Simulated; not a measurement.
# La2GeMgO6, r2SCAN: a self-consistent calculation at fixed positions

Program: an electronic-structure code (development build), plane waves with its own PAW datasets. The cell matches entry 7117794 of the Crystallography Open Database, at 0.990 times its volume per atom.

## Input

Lengths are in Å, energies in eV and positions fractional. Keys for the starting density, mixing and convergence are left out.

```yaml
crystal:
  lattice:
    - [2.7474, 1.586211, 4.428904]
    - [-2.7474, 1.586211, 4.428904]
    - [0.0, -3.172421, 4.428904]
  atoms:
    - { symbol: La, position: [0.752, 0.752, 0.752] }
    - { symbol: Ge, position: [0.503, 0.503, 0.503] }
    - { symbol: Mg, position: [0.0, 0.0, 0.0] }
    - { symbol: O, position: [0.69, 0.255, 0.789] }
    - { symbol: O, position: [0.789, 0.69, 0.255] }
    - { symbol: O, position: [0.255, 0.789, 0.69] }
    - { symbol: O, position: [0.208, 0.324, 0.735] }
    - { symbol: O, position: [0.735, 0.208, 0.324] }
    - { symbol: O, position: [0.324, 0.735, 0.208] }
    - { symbol: La, position: [0.248, 0.248, 0.248] }
kpoints:
  mp_grid: { grid: [4, 4, 4], shift: [0.0, 0.0, 0.0] }
magnetization:
  spin_polarized: false
scf:
  occupations: { method: fermi_dirac }
  lower_state_search: "off"
hamiltonian:
  pseudopotentials: { kind: paw }
  xc: r2scan
basis:
  ecutwfc: 500
```

## Result

- Free energy: -22185.5423 eV per cell, -2218.5542 eV per atom (its zero depends on the PAW datasets)
- Energy extrapolated to zero smearing: -22185.5423 eV per cell
- Valence electrons: 82
- k-points at the start of the run: 14
- Spin: not polarised

Electrons near each atom are the smooth valence density's integral over a sphere (radii in Å: La 1.40, Ge 1.40, Mg 1.40, O 0.95). The spheres may overlap, only waves up to 11 Å⁻¹ are summed, and the values aren't ionic charges.

| Atom | Electrons |
|---|---|
| La 1 | 8.16 |
| Ge 2 | 15.08 |
| Mg 3 | 9.87 |
| O 4 | 5.82 |
| O 5 | 5.82 |
| O 6 | 5.82 |
| O 7 | 5.81 |
| O 8 | 5.81 |
| O 9 | 5.81 |
| La 10 | 8.12 |

Long-wave Fourier components of the smooth valence density, as its integral over the cell times exp(-iG·r), in electrons:

| h k l | d, Å | Re | Im |
|---|---|---|---|
| 0 0 1 | 4.480 | -5.26 | 0.42 |
| 0 1 0 | 4.480 | -5.26 | 0.42 |
| 1 0 0 | 4.480 | -5.26 | 0.42 |
| 1 1 1 | 4.429 | -6.87 | 0.62 |
| 0 1 1 | 3.869 | 16.5 | 0.23 |
| 1 0 1 | 3.869 | 16.5 | 0.23 |
| 1 1 0 | 3.869 | 16.5 | 0.23 |
| 0 1 -1 | 2.747 | 13.3 | 0.75 |
| 1 0 -1 | 2.747 | 13.3 | -0.75 |
| 1 -1 0 | 2.747 | 13.3 | 0.75 |
| 1 1 2 | 2.724 | 15.2 | -0.14 |
| 1 2 1 | 2.724 | 15.2 | -0.14 |
| 2 1 1 | 2.724 | 15.2 | -0.14 |
| 1 1 -1 | 2.342 | -0.84 | -0.47 |

This state isn't known to be the ground state.
